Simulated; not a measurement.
# Fe2Li, r2SCAN with spin-orbit coupling: a self-consistent calculation at fixed positions

Program: an electronic-structure code (development build), plane waves with its own PAW datasets. The cell is a known structure type with other elements put in, then strained and with its atoms displaced. It was generated, and needn't be a real material.

## Input

Lengths are in Å, energies in eV and positions fractional. Keys for the starting density, mixing and convergence are left out.

```yaml
crystal:
  lattice:
    - [-0.034178, 2.789201, 0.077443]
    - [2.756587, -0.034178, 0.09535]
    - [1.189951, 1.23842, -4.970709]
  atoms:
    - { symbol: Fe, position: [0.300674, 0.316062, 0.347076], spin: 4, spin_axis: [0.94365, -0.23774, -0.23022] }
    - { symbol: Fe, position: [0.71014, 0.684976, 0.688438], spin: 4, spin_axis: [0.94365, -0.23774, -0.23022] }
    - { symbol: Li, position: [0.018856, 0.133933, 0.983515] }
kpoints:
  mp_grid: { grid: [7, 7, 4], shift: [0.0, 0.0, 0.0] }
magnetization:
  noncollinear: true
  spin_orbit: true
scf:
  occupations: { method: cold, width: 0.1404 }
hamiltonian:
  pseudopotentials: { kind: paw_fr }
  xc: r2scan
basis:
  ecutwfc: 500
```

## Result

- Free energy: -9172.8440 eV per cell, -3057.6147 eV per atom (its zero depends on the PAW datasets)
- Energy extrapolated to zero smearing: -9172.8441 eV per cell
- Valence electrons: 35
- k-points at the start of the run: 196
- Spin: spinor wavefunctions
- Total spin moment of the cell: about (5.5, -1.4, -1.3) μB

Electrons near each atom are the smooth valence density's integral over a sphere (radii in Å: Fe 1.40, Li 1.40). The spheres may overlap, only waves up to 11 Å⁻¹ are summed, and the values aren't ionic charges. The spin moments are the program's own, under a smooth weight round each atom that overlaps its neighbours', so an atom can show some of a neighbour's spin and they needn't add up to the total.

| Atom | Electrons | Spin moment (x, y, z), μB |
|---|---|---|
| Fe 1 | 15.37 | 2.80, -0.70, -0.68 |
| Fe 2 | 15.48 | 2.70, -0.68, -0.66 |
| Li 3 | 3.35 | -0.02, 0.00, 0.00 |

Long-wave Fourier components of the smooth valence density, as its integral over the cell times exp(-iG·r), in electrons:

| h k l | d, Å | Re | Im |
|---|---|---|---|
| 0 0 1 | 5.042 | -10.9 | 1.77 |
| 1 0 0 | 2.724 | -4.19 | 0.01 |
| 0 1 0 | 2.702 | -7.33 | -1.29 |
| 1 0 1 | 2.647 | -12.9 | 2.12 |
| 0 1 1 | 2.608 | -11.3 | 0.29 |
| 0 0 2 | 2.521 | -9.03 | 2.78 |
| 1 0 -1 | 2.207 | 19.3 | 1.05 |
| 0 1 -1 | 2.205 | 19.0 | 0.70 |
| 1 0 2 | 2.087 | 17.6 | -4.13 |
| 0 1 2 | 2.060 | 17.8 | -4.69 |
| 1 -1 0 | 1.985 | 17.6 | 0.47 |
| 1 1 1 | 1.931 | 15.8 | -3.31 |
| 1 1 0 | 1.859 | -11.1 | -0.70 |
| 1 -1 1 | 1.853 | -4.59 | 1.82 |

This state isn't known to be the ground state.
